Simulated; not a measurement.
# Ni4As4Se4, PBEsol with spin-orbit coupling: a self-consistent calculation at fixed positions

Program: an electronic-structure code (development build), plane waves with its own PAW datasets. The cell is strained, with displaced atoms. It was generated, and needn't be a real material.

## Input

Lengths are in Å, energies in eV and positions fractional. Keys for the starting density, mixing and convergence are left out.

```yaml
crystal:
  lattice:
    - [5.877222, -0.017659, 0.056112]
    - [-0.017659, 5.893448, 0.08131]
    - [0.056112, 0.08131, 5.858105]
  atoms:
    - { symbol: Ni, position: [0.005246, 0.985117, 0.945668] }
    - { symbol: Ni, position: [0.543351, 0.034327, 0.504574] }
    - { symbol: Ni, position: [0.520025, 0.490226, 0.981363] }
    - { symbol: Ni, position: [0.011834, 0.467013, 0.534671] }
    - { symbol: As, position: [0.611451, 0.642157, 0.607628] }
    - { symbol: As, position: [0.85973, 0.403989, 0.095036] }
    - { symbol: As, position: [0.11376, 0.901647, 0.370176] }
    - { symbol: As, position: [0.325428, 0.107078, 0.921318] }
    - { symbol: Se, position: [0.384668, 0.328322, 0.374079] }
    - { symbol: Se, position: [0.084401, 0.60138, 0.889133] }
    - { symbol: Se, position: [0.917924, 0.09247, 0.649807] }
    - { symbol: Se, position: [0.593591, 0.885434, 0.172863] }
kpoints:
  mp_grid: { grid: [3, 3, 3], shift: [0.5, 0.0, 0.0] }
magnetization:
  noncollinear: true
  spin_orbit: true
scf:
  occupations: { method: fermi_dirac, width: 0.0308 }
hamiltonian:
  pseudopotentials: { kind: paw_fr }
  xc: pbesol
basis:
  ecutwfc: 420
```

## Result

- Free energy: -64169.2500 eV per cell, -5347.4375 eV per atom (its zero depends on the PAW datasets)
- Energy extrapolated to zero smearing: -64169.2379 eV per cell
- Valence electrons: 196
- k-points at the start of the run: 14
- Spin: spinor wavefunctions, with every site's spin moment under 0.01 μB

Electrons near each atom are the smooth valence density's integral over a sphere (radii in Å: Ni 1.38, As 1.40, Se 1.40). The spheres may overlap, only waves up to 11 Å⁻¹ are summed, and the values aren't ionic charges.

| Atom | Electrons |
|---|---|
| Ni 1 | 18.81 |
| Ni 2 | 18.25 |
| Ni 3 | 17.81 |
| Ni 4 | 17.70 |
| As 5 | 13.95 |
| As 6 | 14.41 |
| As 7 | 13.97 |
| As 8 | 14.33 |
| Se 9 | 15.25 |
| Se 10 | 15.46 |
| Se 11 | 15.88 |
| Se 12 | 15.16 |

Long-wave Fourier components of the smooth valence density, as its integral over the cell times exp(-iG·r), in electrons:

| h k l | d, Å | Re | Im |
|---|---|---|---|
| 0 1 0 | 5.892 | 6.25 | -6.74 |
| 1 0 0 | 5.876 | 5.05 | 1.37 |
| 0 0 1 | 5.856 | 1.68 | 6.94 |
| 0 1 1 | 4.212 | -7.75 | 1.15 |
| 1 0 1 | 4.188 | 4.37 | 16.2 |
| 1 -1 0 | 4.174 | 7.37 | -5.92 |
| 1 1 0 | 4.147 | -6.27 | -2.94 |
| 1 0 -1 | 4.109 | 6.15 | -22.8 |
| 0 1 -1 | 4.097 | -6.85 | 8.03 |
| 1 1 1 | 3.439 | 26.5 | 0.86 |
| 1 -1 -1 | 3.409 | 23.5 | -20.7 |
| 1 -1 1 | 3.389 | 11.5 | -7.79 |
| 1 1 -1 | 3.333 | 21.3 | -18.1 |
| 0 2 0 | 2.946 | 60.9 | 2.69 |

This state isn't known to be the ground state.
